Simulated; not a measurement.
# Au6Ir3, a composed functional: a self-consistent calculation at fixed positions

Program: an electronic-structure code (development build), plane waves with its own PAW datasets. The cell is a known structure type with other elements put in, at an estimated volume. It was generated, and needn't be a real material.

## Input

Lengths are in Å, energies in eV and positions fractional. Keys for the starting density, mixing and convergence are left out.

```yaml
crystal:
  lattice:
    - [0.0, 3.528476, 0.0]
    - [8.75242, -1.764238, 0.0]
    - [0.036027, 0.0, -4.691063]
  atoms:
    - { symbol: Au, position: [0.4557, 0.9114, 0.2225] }
    - { symbol: Au, position: [0.5443, 0.0886, 0.7775] }
    - { symbol: Au, position: [0.8788, 0.7576, 0.7139] }
    - { symbol: Au, position: [0.1212, 0.2424, 0.2861] }
    - { symbol: Au, position: [0.7806, 0.5612, 0.2402] }
    - { symbol: Au, position: [0.2194, 0.4388, 0.7598] }
    - { symbol: Ir, position: [0.3405, 0.681, 0.9979] }
    - { symbol: Ir, position: [0.6595, 0.319, 0.0021] }
    - { symbol: Ir, position: [0.0, 0.0, 0.5] }
kpoints:
  mp_grid: { grid: [5, 2, 4], shift: [0.0, 0.5, 0.0] }
magnetization:
  spin_polarized: false
scf:
  occupations: { method: fermi_dirac }
  lower_state_search: "off"
hamiltonian:
  pseudopotentials: { kind: paw }
  xc:
    exchange: { pbe: { weight: 1.0, kappa: 0.592, mu: 0.2077 } }
    correlation: pbe
basis:
  ecutwfc: 420
```

## Result

- Free energy: -114439.3616 eV per cell, -12715.4846 eV per atom (its zero depends on the PAW datasets)
- Energy extrapolated to zero smearing: -114439.2222 eV per cell
- Valence electrons: 165
- k-points at the start of the run: 20
- Spin: not polarised

Electrons near each atom are the smooth valence density's integral over a sphere (radii in Å: Au 1.40, Ir 1.40). The spheres may overlap, only waves up to 11 Å⁻¹ are summed, and the values aren't ionic charges.

| Atom | Electrons |
|---|---|
| Au 1 | 18.59 |
| Au 2 | 18.59 |
| Au 3 | 18.51 |
| Au 4 | 18.51 |
| Au 5 | 18.40 |
| Au 6 | 18.40 |
| Ir 7 | 17.12 |
| Ir 8 | 17.12 |
| Ir 9 | 17.10 |

Long-wave Fourier components of the smooth valence density, as its integral over the cell times exp(-iG·r), in electrons:

| h k l | d, Å | Re | Im |
|---|---|---|---|
| 0 1 0 | 8.752 | 1.45 | 0.00 |
| 0 0 1 | 4.691 | 13.8 | 0.00 |
| 0 2 0 | 4.376 | 1.06 | 0.00 |
| 0 1 1 | 4.148 | -23.6 | 0.00 |
| 0 1 -1 | 4.121 | -18.4 | 0.00 |
| 1 0 0 | 3.459 | -2.09 | 0.00 |
| 1 -1 0 | 3.459 | -2.09 | 0.00 |
| 0 2 1 | 3.212 | -13.2 | 0.00 |
| 0 2 -1 | 3.188 | -18.2 | 0.00 |
| 1 1 0 | 3.019 | -14.0 | 0.00 |
| 1 -2 0 | 3.019 | -14.0 | 0.00 |
| 0 3 0 | 2.917 | 13.7 | 0.00 |
| 1 0 1 | 2.786 | -25.0 | 0.00 |
| 1 -1 -1 | 2.786 | -25.0 | 0.00 |

This state isn't known to be the ground state.
